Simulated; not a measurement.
# Mg2Na2As2, LDA with spin-orbit coupling: a self-consistent calculation at fixed positions

Program: an electronic-structure code (development build), plane waves with its own PAW datasets. The cell matches entry 9008321 of the Crystallography Open Database, at 1.033 times its volume per atom.

## Input

Lengths are in Å, energies in eV and positions fractional. Keys for the starting density, mixing and convergence are left out.

```yaml
crystal:
  lattice:
    - [4.470426, 0.0, 0.0]
    - [0.0, 4.470426, 0.0]
    - [0.0, 0.0, 7.216169]
  atoms:
    - { symbol: Mg, position: [0.0, 0.0, 0.0] }
    - { symbol: Mg, position: [0.5, 0.5, 0.0] }
    - { symbol: Na, position: [0.5, 0.0, 0.6539] }
    - { symbol: Na, position: [0.0, 0.5, 0.3461] }
    - { symbol: As, position: [0.5, 0.0, 0.2234] }
    - { symbol: As, position: [0.0, 0.5, 0.7766] }
kpoints:
  mp_grid: { grid: [4, 4, 3], shift: [0.5, 0.5, 0.0] }
magnetization:
  noncollinear: true
  spin_orbit: true
scf:
  occupations: { method: fermi_dirac }
hamiltonian:
  pseudopotentials: { kind: paw_fr }
  xc: lda
basis:
  ecutwfc: 420
```

## Result

- Free energy: -16287.8828 eV per cell, -2714.6471 eV per atom (its zero depends on the PAW datasets)
- Energy extrapolated to zero smearing: -16287.8828 eV per cell
- Valence electrons: 68
- k-points at the start of the run: 6
- Spin: spinor wavefunctions, with every site's spin moment under 0.01 μB

Electrons near each atom are the smooth valence density's integral over a sphere (radii in Å: Mg 1.40, Na 1.40, As 1.40). The spheres may overlap, only waves up to 11 Å⁻¹ are summed, and the values aren't ionic charges.

| Atom | Electrons |
|---|---|
| Mg 1 | 8.98 |
| Mg 2 | 8.98 |
| Na 3 | 8.23 |
| Na 4 | 8.23 |
| As 5 | 14.05 |
| As 6 | 14.05 |

Long-wave Fourier components of the smooth valence density, as its integral over the cell times exp(-iG·r), in electrons:

| h k l | d, Å | Re | Im |
|---|---|---|---|
| 0 0 1 | 7.216 | 13.6 | 0.00 |
| 0 1 1 | 3.800 | 0.00 | -11.1 |
| 0 1 -1 | 3.800 | 0.00 | 11.1 |
| 1 0 1 | 3.800 | 0.00 | 11.1 |
| 1 0 -1 | 3.800 | 0.00 | -11.1 |
| 0 0 2 | 3.608 | -11.1 | 0.00 |
| 1 1 0 | 3.161 | -20.0 | 0.00 |
| 1 -1 0 | 3.161 | -20.0 | 0.00 |
| 1 1 1 | 2.895 | 18.1 | 0.00 |
| 1 1 -1 | 2.895 | 18.1 | 0.00 |
| 1 -1 1 | 2.895 | 18.1 | 0.00 |
| 1 -1 -1 | 2.895 | 18.1 | 0.00 |
| 0 1 2 | 2.808 | 0.00 | -18.5 |
| 0 1 -2 | 2.808 | 0.00 | 18.5 |

This state isn't known to be the ground state.
